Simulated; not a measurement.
# O4F4Sb4, PBE: a self-consistent calculation at fixed positions

Program: an electronic-structure code (development build), plane waves with its own PAW datasets. The cell is a known structure type with other elements put in, at an estimated volume. It was generated, and needn't be a real material.

## Input

Lengths are in Å, energies in eV and positions fractional. Keys for the starting density, mixing and convergence are left out.

```yaml
crystal:
  lattice:
    - [-4.32301, 0.0, 3.641655]
    - [4.32301, 0.0, 3.641655]
    - [0.0, 5.269768, 3.641655]
  atoms:
    - { symbol: O, position: [0.7382, 0.9882, 0.5236] }
    - { symbol: O, position: [0.0118, 0.2618, 0.9764] }
    - { symbol: O, position: [0.2618, 0.0118, 0.4764] }
    - { symbol: O, position: [0.9882, 0.7382, 0.0236] }
    - { symbol: F, position: [0.5, 0.5, 0.0] }
    - { symbol: F, position: [0.0, 0.5, 0.5] }
    - { symbol: F, position: [0.5, 0.5, 0.5] }
    - { symbol: F, position: [0.5, 0.0, 0.0] }
    - { symbol: Sb, position: [0.6742, 0.3258, 0.25] }
    - { symbol: Sb, position: [0.0758, 0.9242, 0.25] }
    - { symbol: Sb, position: [0.3258, 0.6742, 0.75] }
    - { symbol: Sb, position: [0.9242, 0.0758, 0.75] }
kpoints:
  mp_grid: { grid: [4, 4, 4], shift: [0.0, 0.0, 0.0] }
magnetization:
  spin_polarized: false
scf:
  occupations: { method: cold, width: 0.0234 }
  lower_state_search: "off"
hamiltonian:
  pseudopotentials: { kind: paw }
  xc: pbe
basis:
  ecutwfc: 420
```

## Result

- Free energy: -31437.2854 eV per cell, -2619.7738 eV per atom (its zero depends on the PAW datasets)
- Energy extrapolated to zero smearing: -31437.2854 eV per cell
- Valence electrons: 112
- k-points at the start of the run: 18
- Spin: not polarised

Electrons near each atom are the smooth valence density's integral over a sphere (radii in Å: O 0.95, F 0.96, Sb 1.40). The spheres may overlap, only waves up to 11 Å⁻¹ are summed, and the values aren't ionic charges.

| Atom | Electrons |
|---|---|
| O 1 | 5.71 |
| O 2 | 5.71 |
| O 3 | 5.71 |
| O 4 | 5.71 |
| F 5 | 6.72 |
| F 6 | 6.72 |
| F 7 | 6.72 |
| F 8 | 6.72 |
| Sb 9 | 13.02 |
| Sb 10 | 13.02 |
| Sb 11 | 13.02 |
| Sb 12 | 13.02 |

Long-wave Fourier components of the smooth valence density, as its integral over the cell times exp(-iG·r), in electrons:

| h k l | d, Å | Re | Im |
|---|---|---|---|
| 0 1 0 | 4.925 | 7.32 | 0.00 |
| 0 1 1 | 4.925 | -7.32 | 0.00 |
| 1 0 0 | 4.925 | 7.32 | 0.00 |
| 1 0 1 | 4.925 | 7.32 | 0.00 |
| 1 -1 1 | 3.342 | -33.8 | 0.00 |
| 1 -1 -1 | 3.342 | 33.8 | 0.00 |
| 1 1 0 | 2.996 | 32.5 | 0.00 |
| 1 1 2 | 2.996 | -32.5 | 0.00 |
| 0 1 2 | 2.971 | -7.62 | 0.00 |
| 0 1 -1 | 2.971 | 7.62 | 0.00 |
| 1 0 2 | 2.971 | -7.62 | 0.00 |
| 1 0 -1 | 2.971 | -7.62 | 0.00 |
| 0 2 1 | 2.785 | 9.74 | 0.00 |
| 2 0 1 | 2.785 | -9.74 | 0.00 |

This state isn't known to be the ground state.
